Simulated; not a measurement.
# Cu4La4Ag2, a composed functional +U: a self-consistent calculation at fixed positions

Program: an electronic-structure code (development build), plane waves with its own PAW datasets. The cell is a known structure type with other elements put in, then strained and with its atoms displaced. It was generated, and needn't be a real material.

## Input

Lengths are in Å, energies in eV and positions fractional. Keys for the starting density, mixing and convergence are left out.

```yaml
crystal:
  lattice:
    - [7.758994, -0.043245, 0.391185]
    - [-0.043245, 8.237145, -0.177507]
    - [0.195724, -0.088813, 4.03039]
  atoms:
    - { symbol: Cu, position: [0.397476, 0.864758, 0.009376] }
    - { symbol: Cu, position: [0.118826, 0.40591, 0.969081] }
    - { symbol: Cu, position: [0.633105, 0.100848, 0.982832] }
    - { symbol: Cu, position: [0.925474, 0.648937, 0.112892] }
    - { symbol: La, position: [0.176835, 0.647137, 0.531147] }
    - { symbol: La, position: [0.311646, 0.181946, 0.482049] }
    - { symbol: La, position: [0.804043, 0.331343, 0.513714] }
    - { symbol: La, position: [0.658599, 0.817348, 0.582247] }
    - { symbol: Ag, position: [0.042303, 0.988584, 0.039014] }
    - { symbol: Ag, position: [0.488681, 0.449463, 0.057646] }
kpoints:
  mp_grid: { grid: [3, 3, 5], shift: [0.5, 0.5, 0.5] }
magnetization:
  spin_polarized: false
scf:
  occupations: { method: fermi_dirac }
  lower_state_search: "off"
hamiltonian:
  pseudopotentials: { kind: paw }
  xc:
    exchange: { pbe: { weight: 1.0, kappa: 1.014, mu: 0.261 } }
    correlation: lyp
  hubbard:
    projectors: all-electron-ortho-atomic
    sites: [{ species: Cu, l: d, u_eff: 5.33 }]
basis:
  ecutwfc: 420
```

## Result

- Free energy: -66992.4546 eV per cell, -6699.2455 eV per atom (its zero depends on the PAW datasets)
- Energy extrapolated to zero smearing: -66992.3007 eV per cell
- Valence electrons: 158
- k-points at the start of the run: 23
- Spin: not polarised

Electrons near each atom are the smooth valence density's integral over a sphere (radii in Å: Cu 1.40, La 1.40, Ag 1.40). The spheres may overlap, only waves up to 11 Å⁻¹ are summed, and the values aren't ionic charges.

| Atom | Electrons |
|---|---|
| Cu 1 | 18.59 |
| Cu 2 | 18.64 |
| Cu 3 | 18.53 |
| Cu 4 | 18.59 |
| La 5 | 8.29 |
| La 6 | 8.19 |
| La 7 | 8.19 |
| La 8 | 8.25 |
| Ag 9 | 17.96 |
| Ag 10 | 18.04 |

Eigenvalues of the Hubbard occupation matrices (for one spin):

- Cu 1 3d: 0.97 0.97 0.98 0.99 0.99
- Cu 2 3d: 0.98 0.98 0.98 0.98 0.98
- Cu 3 3d: 0.98 0.98 0.98 0.98 0.99
- Cu 4 3d: 0.98 0.98 0.98 0.98 0.99

Long-wave Fourier components of the smooth valence density, as its integral over the cell times exp(-iG·r), in electrons:

| h k l | d, Å | Re | Im |
|---|---|---|---|
| 0 1 0 | 8.231 | -0.86 | 2.46 |
| 1 0 0 | 7.731 | 0.94 | -7.88 |
| 1 -1 0 | 5.657 | -15.1 | -1.75 |
| 1 1 0 | 5.614 | -11.0 | 13.4 |
| 0 2 0 | 4.115 | 18.5 | 10.6 |
| 0 0 1 | 4.013 | 66.7 | -11.7 |
| 2 0 0 | 3.865 | 26.8 | -11.3 |
| 1 0 1 | 3.714 | 0.77 | -13.1 |
| 0 1 -1 | 3.669 | -1.10 | -4.30 |
| 1 -2 0 | 3.644 | -20.2 | 6.12 |
| 1 2 0 | 3.621 | 25.3 | -20.0 |
| 0 1 1 | 3.548 | 12.9 | 7.02 |
| 2 -1 0 | 3.509 | 20.3 | -15.6 |
| 2 1 0 | 3.489 | -29.5 | 4.18 |

This state isn't known to be the ground state.
